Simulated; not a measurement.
# Ba2YO6Re, PBE: a self-consistent calculation at fixed positions

Program: an electronic-structure code (development build), plane waves with its own PAW datasets. The cell matches entry 1525765 of the Crystallography Open Database, at 0.987 times its volume per atom.

## Input

Lengths are in Å, energies in eV and positions fractional. Keys for the starting density, mixing and convergence are left out.

```yaml
crystal:
  lattice:
    - [0.0, 4.118515, 4.118515]
    - [4.118515, 0.0, 4.118515]
    - [4.118515, 4.118515, 0.0]
  atoms:
    - { symbol: Ba, position: [0.25, 0.25, 0.25] }
    - { symbol: Ba, position: [0.75, 0.75, 0.75] }
    - { symbol: "Y", position: [0.5, 0.5, 0.5] }
    - { symbol: O, position: [0.75, 0.25, 0.25] }
    - { symbol: O, position: [0.25, 0.75, 0.25] }
    - { symbol: O, position: [0.25, 0.75, 0.75] }
    - { symbol: O, position: [0.75, 0.25, 0.75] }
    - { symbol: O, position: [0.25, 0.25, 0.75] }
    - { symbol: O, position: [0.75, 0.75, 0.25] }
    - { symbol: Re, position: [0.0, 0.0, 0.0] }
kpoints:
  mp_grid: { grid: [4, 4, 4], shift: [0.0, 0.0, 0.0] }
magnetization:
  spin_polarized: false
scf:
  occupations: { method: fermi_dirac }
  lower_state_search: "off"
hamiltonian:
  pseudopotentials: { kind: paw }
  xc: pbe
basis:
  ecutwfc: 420
```

## Result

- Free energy: -30030.1563 eV per cell, -3003.0156 eV per atom (its zero depends on the PAW datasets)
- Energy extrapolated to zero smearing: -30030.0674 eV per cell
- Valence electrons: 82
- k-points at the start of the run: 8
- Spin: not polarised

Electrons near each atom are the smooth valence density's integral over a sphere (radii in Å: Ba 1.40, Y 1.40, O 0.95, Re 1.40). The spheres may overlap, only waves up to 11 Å⁻¹ are summed, and the values aren't ionic charges.

| Atom | Electrons |
|---|---|
| Ba 1 | 7.40 |
| Ba 2 | 7.40 |
| Y 3 | 9.93 |
| O 4 | 5.72 |
| O 5 | 5.72 |
| O 6 | 5.72 |
| O 7 | 5.72 |
| O 8 | 5.72 |
| O 9 | 5.72 |
| Re 10 | 13.79 |

Long-wave Fourier components of the smooth valence density, as its integral over the cell times exp(-iG·r), in electrons:

| h k l | d, Å | Re | Im |
|---|---|---|---|
| 0 0 1 | 4.756 | 3.42 | 0.00 |
| 0 1 0 | 4.756 | 3.42 | 0.00 |
| 1 0 0 | 4.756 | 3.42 | 0.00 |
| 1 1 1 | 4.756 | 3.42 | 0.00 |
| 0 1 1 | 4.119 | 17.2 | 0.00 |
| 1 0 1 | 4.119 | 17.2 | 0.00 |
| 1 1 0 | 4.119 | 17.2 | 0.00 |
| 1 2 1 | 2.912 | 10.6 | 0.00 |
| 2 1 1 | 2.912 | 10.6 | 0.00 |
| 0 1 -1 | 2.912 | 10.6 | 0.00 |
| 1 0 -1 | 2.912 | 10.6 | 0.00 |
| 1 1 2 | 2.912 | 10.6 | 0.00 |
| 1 -1 0 | 2.912 | 10.6 | 0.00 |
| 0 1 2 | 2.484 | 2.22 | 0.00 |

This state isn't known to be the ground state.
